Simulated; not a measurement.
# NaAsSe2, r2SCAN: a self-consistent calculation at fixed positions

Program: an electronic-structure code (development build), plane waves with its own PAW datasets. The cell is a known structure type with other elements put in, at an estimated volume. It was generated, and needn't be a real material.

## Input

Lengths are in Å, energies in eV and positions fractional. Keys for the starting density, mixing and convergence are left out.

```yaml
crystal:
  lattice:
    - [2.014306, 3.488878, 0.0]
    - [-2.014306, 3.488878, 0.0]
    - [0.0, -2.325915, 6.875888]
  atoms:
    - { symbol: Na, position: [0.0, 0.0, 0.0] }
    - { symbol: As, position: [0.5, 0.5, 0.5] }
    - { symbol: Se, position: [0.24238, 0.24238, 0.72714] }
    - { symbol: Se, position: [0.75762, 0.75762, 0.27286] }
kpoints:
  mp_grid: { grid: [5, 5, 3], shift: [0.5, 0.5, 0.5] }
magnetization:
  spin_polarized: false
scf:
  occupations: { method: methfessel_paxton, width: 0.1496 }
  lower_state_search: "off"
hamiltonian:
  pseudopotentials: { kind: paw }
  xc: r2scan
basis:
  ecutwfc: 500
```

## Result

- Free energy: -17311.6572 eV per cell, -4327.9143 eV per atom (its zero depends on the PAW datasets)
- Energy extrapolated to zero smearing: -17311.6572 eV per cell
- Valence electrons: 56
- k-points at the start of the run: 24
- Spin: not polarised

Electrons near each atom are the smooth valence density's integral over a sphere (radii in Å: Na 1.40, As 1.40, Se 1.40). The spheres may overlap, only waves up to 11 Å⁻¹ are summed, and the values aren't ionic charges.

| Atom | Electrons |
|---|---|
| Na 1 | 8.23 |
| As 2 | 13.51 |
| Se 3 | 14.94 |
| Se 4 | 14.94 |

Long-wave Fourier components of the smooth valence density, as the integral over the cell of the density times exp(-iG·r), in electrons:

| h k l | d, Å | Re | Im |
|---|---|---|---|
| 0 0 1 | 6.876 | -9.56 | 0.00 |
| 1 0 0 | 3.440 | -2.64 | 0.00 |
| 0 1 0 | 3.440 | -2.64 | 0.00 |
| 1 1 -1 | 3.440 | -2.63 | 0.00 |
| 0 0 2 | 3.438 | -4.97 | 0.00 |
| 1 0 -1 | 3.305 | -5.63 | 0.00 |
| 0 1 -1 | 3.305 | -5.63 | 0.00 |
| 1 1 0 | 3.305 | -5.64 | 0.00 |
| 1 0 1 | 2.890 | 37.1 | 0.00 |
| 0 1 1 | 2.890 | 37.1 | 0.00 |
| 1 1 -2 | 2.890 | 37.1 | 0.00 |
| 1 0 -2 | 2.664 | 1.90 | 0.00 |
| 0 1 -2 | 2.664 | 1.90 | 0.00 |
| 1 1 1 | 2.664 | 1.90 | 0.00 |

This state isn't known to be the ground state.
